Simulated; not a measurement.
# ThH2, PBEsol: a self-consistent calculation at fixed positions

Program: an electronic-structure code (development build), plane waves with its own PAW datasets. The cell matches entry 2310939 of the Crystallography Open Database, at 0.973 times its volume per atom.

## Input

Lengths are in Å, energies in eV and positions fractional. Keys for the starting density, mixing and convergence are left out.

```yaml
crystal:
  lattice:
    - [-2.031554, 2.031554, 2.49237]
    - [2.031554, -2.031554, 2.49237]
    - [2.031554, 2.031554, -2.49237]
  atoms:
    - { symbol: Th, position: [0.0, 0.0, 0.0] }
    - { symbol: H, position: [0.75, 0.25, 0.5] }
    - { symbol: H, position: [0.25, 0.75, 0.5] }
kpoints:
  mp_grid: { grid: [6, 6, 6], shift: [0.5, 0.5, 0.5] }
magnetization:
  spin_polarized: false
scf:
  occupations: { method: fermi_dirac }
  lower_state_search: "off"
hamiltonian:
  pseudopotentials: { kind: paw }
  xc: pbesol
basis:
  ecutwfc: 420
```

## Result

- Free energy: -13088.9577 eV per cell, -4362.9859 eV per atom (its zero depends on the PAW datasets)
- Energy extrapolated to zero smearing: -13088.9361 eV per cell
- Valence electrons: 14
- k-points at the start of the run: 28
- Spin: not polarised

Electrons near each atom are the smooth valence density's integral over a sphere (radii in Å: Th 1.40, H 0.66). The spheres may overlap, only waves up to 11 Å⁻¹ are summed, and the values aren't ionic charges.

| Atom | Electrons |
|---|---|
| Th 1 | 8.53 |
| H 2 | 0.68 |
| H 3 | 0.68 |

Long-wave Fourier components of the smooth valence density, as its integral over the cell times exp(-iG·r), in electrons:

| h k l | d, Å | Re | Im |
|---|---|---|---|
| 0 1 0 | 3.149 | 4.10 | 0.00 |
| 0 1 -1 | 3.149 | 4.10 | 0.00 |
| 1 0 0 | 3.149 | 4.10 | 0.00 |
| 1 0 -1 | 3.149 | 4.10 | 0.00 |
| 0 0 1 | 2.873 | 2.13 | 0.00 |
| 1 -1 0 | 2.873 | 2.13 | 0.00 |
| 1 1 -1 | 2.492 | 1.28 | 0.00 |
| 1 -1 1 | 2.032 | 2.07 | 0.00 |
| 1 -1 -1 | 2.032 | 2.07 | 0.00 |
| 0 2 -1 | 1.883 | 1.60 | 0.00 |
| 1 1 0 | 1.883 | 1.60 | 0.00 |
| 1 1 -2 | 1.883 | 1.60 | 0.00 |
| 2 0 -1 | 1.883 | 1.60 | 0.00 |
| 0 1 1 | 1.707 | 0.28 | 0.00 |

This state isn't known to be the ground state.
